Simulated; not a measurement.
# Cr2As2, r2SCAN +U: a self-consistent calculation at fixed positions

Program: an electronic-structure code (development build), plane waves with its own PAW datasets. The cell is a known structure type with other elements put in, at an estimated volume. It was generated, and needn't be a real material.

## Input

Lengths are in Å, energies in eV and positions fractional. Keys for the starting density, mixing and convergence are left out.

```yaml
crystal:
  lattice:
    - [2.54914992, 2.54914992, 0.0]
    - [-2.54914992, 2.54914992, 0.0]
    - [0.0, 0.0, 5.09829985]
  atoms:
    - { symbol: Cr, position: [0.0, 0.0, 0.0], spin: 3.0 }
    - { symbol: Cr, position: [0.5, 0.5, 0.5], spin: 3.0 }
    - { symbol: As, position: [0.0, 0.0, 0.5] }
    - { symbol: As, position: [0.5, 0.5, 0.0] }
kpoints:
  mp_grid: { grid: [5, 5, 4], shift: [0.0, 0.0, 0.0] }
magnetization:
  spin_polarized: true
scf:
  occupations: { method: fermi_dirac, width: 0.0318 }
hamiltonian:
  pseudopotentials: { kind: paw }
  xc: r2scan
  hubbard:
    projectors: all-electron-ortho-atomic
    sites: [{ species: Cr, l: d, u_eff: 6.71 }]
basis:
  ecutwfc: 500
```

## Result

- Free energy: -16489.2584 eV per cell, -4122.3146 eV per atom (its zero depends on the PAW datasets)
- Energy extrapolated to zero smearing: -16489.2564 eV per cell
- Valence electrons: 58
- k-points at the start of the run: 18
- Spin: collinear
- Total spin moment of the cell: about 6.9 μB

Electrons near each atom are the smooth valence density's integral over a sphere (radii in Å: Cr 1.40, As 1.40). The spheres may overlap, only waves up to 11 Å⁻¹ are summed, and the values aren't ionic charges. The spin moments are the program's own, from other spheres that don't overlap.

| Atom | Electrons | Spin moment, μB |
|---|---|---|
| Cr 1 | 13.35 | 3.73 |
| Cr 2 | 13.35 | 3.73 |
| As 3 | 14.33 | -0.45 |
| As 4 | 14.33 | -0.45 |

Long-wave Fourier components of the smooth valence density, as the integral over the cell of the density times exp(-iG·r), in electrons:

| h k l | d, Å | Re | Im |
|---|---|---|---|
| 0 1 1 | 2.943 | -1.29 | 0.00 |
| 0 1 -1 | 2.943 | -1.29 | 0.00 |
| 1 0 1 | 2.943 | -1.29 | 0.00 |
| 1 0 -1 | 2.943 | -1.29 | 0.00 |
| 0 0 2 | 2.549 | 34.7 | 0.00 |
| 1 -1 0 | 2.549 | 34.7 | 0.00 |
| 1 1 0 | 2.549 | 34.7 | 0.00 |
| 1 1 2 | 1.802 | 24.7 | 0.00 |
| 1 1 -2 | 1.802 | 24.7 | 0.00 |
| 1 -1 2 | 1.802 | 24.7 | 0.00 |
| 1 -1 -2 | 1.802 | 24.7 | 0.00 |
| 2 0 0 | 1.802 | 24.7 | 0.00 |
| 0 2 0 | 1.802 | 24.7 | 0.00 |
| 0 1 3 | 1.537 | -0.96 | 0.00 |

This state isn't known to be the ground state.
